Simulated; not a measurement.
# SmAu, a composed functional: a self-consistent calculation at fixed positions

Program: an electronic-structure code (development build), plane waves with its own PAW datasets. The system is an isolated atom, molecule or cluster in a periodic box.

## Input

Lengths are in Å, energies in eV and positions fractional. Keys for the starting density, mixing and convergence are left out.

```yaml
crystal:
  lattice:
    - [14.334418, 0.0, 0.0]
    - [0.0, 9.903223, 0.0]
    - [0.0, 0.0, 10.103508]
  atoms:
    - { symbol: Sm, position: [0.512888, 0.765741, 0.733478] }
    - { symbol: Au, position: [0.800483, 0.667303, 0.739135] }
kpoints:
  mp_grid: { grid: [1, 1, 1], shift: [0.0, 0.0, 0.0] }
magnetization:
  spin_polarized: false
scf:
  occupations: { method: fermi_dirac }
  lower_state_search: "off"
hamiltonian:
  pseudopotentials: { kind: paw }
  xc: { exchange: rpbe, correlation: pbe }
basis:
  ecutwfc: 420
```

## Result

- Free energy: -21410.1607 eV per cell, -10705.0803 eV per atom (its zero depends on the PAW datasets)
- Energy extrapolated to zero smearing: -21409.7370 eV per cell
- Valence electrons: 35
- k-points at the start of the run: 1
- Spin: not polarised

Electrons near each atom are the smooth valence density's integral over a sphere (radii in Å: Sm 1.40, Au 1.40). The spheres may overlap, only waves up to 11 Å⁻¹ are summed, and the values aren't ionic charges.

| Atom | Electrons |
|---|---|
| Sm 1 | 13.58 |
| Au 2 | 17.64 |

Long-wave Fourier components of the smooth valence density, as its integral over the cell times exp(-iG·r), in electrons:

| h k l | d, Å | Re | Im |
|---|---|---|---|
| 1 0 0 | 14.334 | -9.10 | 19.2 |
| 0 0 1 | 10.104 | -2.76 | 32.8 |
| 0 1 0 | 9.903 | -7.70 | 30.4 |
| 1 0 1 | 8.258 | -17.1 | -9.65 |
| 1 0 -1 | 8.258 | 19.3 | 7.08 |
| 1 1 0 | 8.148 | -20.1 | -17.4 |
| 1 -1 0 | 8.148 | 11.8 | 0.69 |
| 2 0 0 | 7.167 | -0.81 | 8.20 |
| 0 1 1 | 7.072 | -28.2 | -9.77 |
| 0 1 -1 | 7.072 | 29.1 | 4.90 |
| 1 1 1 | 6.342 | 17.8 | -17.5 |
| 1 1 -1 | 6.342 | -15.0 | 20.6 |
| 1 -1 1 | 6.342 | -1.24 | 10.7 |
| 1 -1 -1 | 6.342 | -0.28 | -11.8 |

This state isn't known to be the ground state.
